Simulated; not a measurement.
# Mn6Ge6Lu, PBE: a self-consistent calculation at fixed positions

Program: an electronic-structure code (development build), plane waves with its own PAW datasets. The cell is a known structure type with other elements put in, then strained and with its atoms displaced. It was generated, and needn't be a real material.

## Input

Lengths are in Å, energies in eV and positions fractional. Keys for the starting density, mixing and convergence are left out.

```yaml
crystal:
  lattice:
    - [2.864093, 4.711351, 0.001795]
    - [-2.431899, 4.461824, -0.05765]
    - [0.093689, -0.050824, 7.9267]
  atoms:
    - { symbol: Mn, position: [0.528606, 0.496077, 0.256084] }
    - { symbol: Mn, position: [0.453572, 0.007079, 0.256997] }
    - { symbol: Mn, position: [0.990355, 0.529659, 0.262506] }
    - { symbol: Mn, position: [0.993458, 0.466633, 0.724525] }
    - { symbol: Mn, position: [0.459316, 0.032916, 0.748261] }
    - { symbol: Mn, position: [0.488047, 0.524355, 0.753488] }
    - { symbol: Ge, position: [0.346229, 0.319341, 0.497177] }
    - { symbol: Ge, position: [0.644023, 0.649837, 0.513935] }
    - { symbol: Lu, position: [0.032318, 0.029968, 0.473548] }
    - { symbol: Ge, position: [0.043517, 0.009294, 0.141587] }
    - { symbol: Ge, position: [0.905868, 0.078041, 0.831152] }
    - { symbol: Ge, position: [0.402219, 0.326905, 0.004987] }
    - { symbol: Ge, position: [0.683306, 0.644735, 0.026744] }
kpoints:
  mp_grid: { grid: [4, 4, 3], shift: [0.0, 0.0, 0.5] }
magnetization:
  spin_polarized: false
scf:
  occupations: { method: fermi_dirac }
  lower_state_search: "off"
hamiltonian:
  pseudopotentials: { kind: paw }
  xc: pbe
basis:
  ecutwfc: 420
```

## Result

- Free energy: -63894.5386 eV per cell, -4914.9645 eV per atom (its zero depends on the PAW datasets)
- Energy extrapolated to zero smearing: -63894.2048 eV per cell
- Valence electrons: 199
- k-points at the start of the run: 26
- Spin: not polarised

Electrons near each atom are the smooth valence density's integral over a sphere (radii in Å: Mn 1.40, Ge 1.40, Lu 1.40). The spheres may overlap, only waves up to 11 Å⁻¹ are summed, and the values aren't ionic charges.

| Atom | Electrons |
|---|---|
| Mn 1 | 14.99 |
| Mn 2 | 15.05 |
| Mn 3 | 14.69 |
| Mn 4 | 14.75 |
| Mn 5 | 14.86 |
| Mn 6 | 14.97 |
| Ge 7 | 13.44 |
| Ge 8 | 13.50 |
| Lu 9 | 23.09 |
| Ge 10 | 13.09 |
| Ge 11 | 13.13 |
| Ge 12 | 13.22 |
| Ge 13 | 13.23 |

Long-wave Fourier components of the smooth valence density, as its integral over the cell times exp(-iG·r), in electrons:

| h k l | d, Å | Re | Im |
|---|---|---|---|
| 0 0 1 | 7.925 | -12.9 | -4.43 |
| 1 0 0 | 4.769 | -11.1 | -1.62 |
| 1 1 0 | 4.571 | 1.13 | -18.7 |
| 0 1 0 | 4.395 | -6.89 | -14.0 |
| 1 0 1 | 4.112 | -15.4 | 5.83 |
| 1 0 -1 | 4.061 | -5.39 | 12.4 |
| 1 1 -1 | 3.984 | 3.33 | 9.35 |
| 0 0 2 | 3.962 | -17.4 | -0.52 |
| 1 1 1 | 3.936 | -4.73 | 8.06 |
| 0 1 -1 | 3.888 | -13.7 | 3.41 |
| 0 1 1 | 3.800 | 2.45 | -1.40 |
| 1 0 2 | 3.069 | 5.81 | 2.58 |
| 1 0 -2 | 3.026 | 9.05 | -2.11 |
| 1 1 -2 | 3.015 | 21.3 | -7.26 |

This state isn't known to be the ground state.
